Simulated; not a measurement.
# B4Ir4Eu2, a composed functional: a self-consistent calculation at fixed positions

Program: an electronic-structure code (development build), plane waves with its own PAW datasets. The cell is strained, with displaced atoms. It was generated, and needn't be a real material.

## Input

Lengths are in Å, energies in eV and positions fractional. Keys for the starting density, mixing and convergence are left out.

```yaml
crystal:
  lattice:
    - [-0.072786, 4.704925, 3.09046]
    - [-0.021433, -4.533568, 2.824249]
    - [5.257757, -0.115008, -3.040952]
  atoms:
    - { symbol: B, position: [0.678395, 0.783179, 0.242864] }
    - { symbol: B, position: [0.059738, 0.459407, 0.258225] }
    - { symbol: B, position: [0.287754, 0.187471, 0.742925] }
    - { symbol: B, position: [0.939747, 0.548942, 0.747269] }
    - { symbol: Ir, position: [0.734476, 0.486885, 0.989244] }
    - { symbol: Ir, position: [0.001482, 0.770899, 0.518377] }
    - { symbol: Ir, position: [0.252043, 0.514558, 0.009119] }
    - { symbol: Ir, position: [0.006911, 0.253489, 0.497342] }
    - { symbol: Eu, position: [0.370425, 0.116156, 0.243694] }
    - { symbol: Eu, position: [0.632462, 0.86327, 0.765209] }
kpoints:
  mp_grid: { grid: [4, 4, 4], shift: [0.0, 0.0, 0.0] }
magnetization:
  spin_polarized: false
scf:
  occupations: { method: fermi_dirac }
  lower_state_search: "off"
hamiltonian:
  pseudopotentials: { kind: paw }
  xc: { exchange: { pbe: 0.64, rpw86: 0.36 }, correlation: lyp }
basis:
  ecutwfc: 420
```

## Result

- Free energy: -65978.3179 eV per cell, -6597.8318 eV per atom (its zero depends on the PAW datasets)
- Energy extrapolated to zero smearing: -65977.9206 eV per cell
- Valence electrons: 114
- k-points at the start of the run: 36
- Spin: not polarised

Electrons near each atom are the smooth valence density's integral over a sphere (radii in Å: B 1.15, Ir 1.40, Eu 1.40). The spheres may overlap, only waves up to 11 Å⁻¹ are summed, and the values aren't ionic charges.

| Atom | Electrons |
|---|---|
| B 1 | 3.44 |
| B 2 | 3.24 |
| B 3 | 3.66 |
| B 4 | 3.32 |
| Ir 5 | 16.50 |
| Ir 6 | 16.70 |
| Ir 7 | 16.60 |
| Ir 8 | 16.60 |
| Eu 9 | 14.84 |
| Eu 10 | 14.86 |

Long-wave Fourier components of the smooth valence density, as its integral over the cell times exp(-iG·r), in electrons:

| h k l | d, Å | Re | Im |
|---|---|---|---|
| 0 0 1 | 5.208 | 1.72 | 1.49 |
| 1 0 -1 | 4.647 | -11.5 | -0.50 |
| 1 -1 0 | 4.613 | 2.33 | -0.08 |
| 1 0 0 | 4.529 | 10.2 | -0.76 |
| 0 1 -1 | 4.431 | -9.57 | 1.84 |
| 0 1 0 | 4.362 | -9.79 | 1.38 |
| 1 -1 -1 | 3.470 | 12.2 | -1.45 |
| 1 -1 1 | 3.437 | -16.4 | 2.38 |
| 1 1 -1 | 2.953 | 1.35 | -0.01 |
| 1 0 -2 | 2.916 | 33.4 | 2.05 |
| 0 1 -2 | 2.851 | -29.7 | -1.06 |
| 1 0 1 | 2.829 | -33.8 | 2.26 |
| 0 1 1 | 2.796 | -30.8 | 0.25 |
| 2 -1 -1 | 2.715 | -0.34 | 1.80 |

This state isn't known to be the ground state.
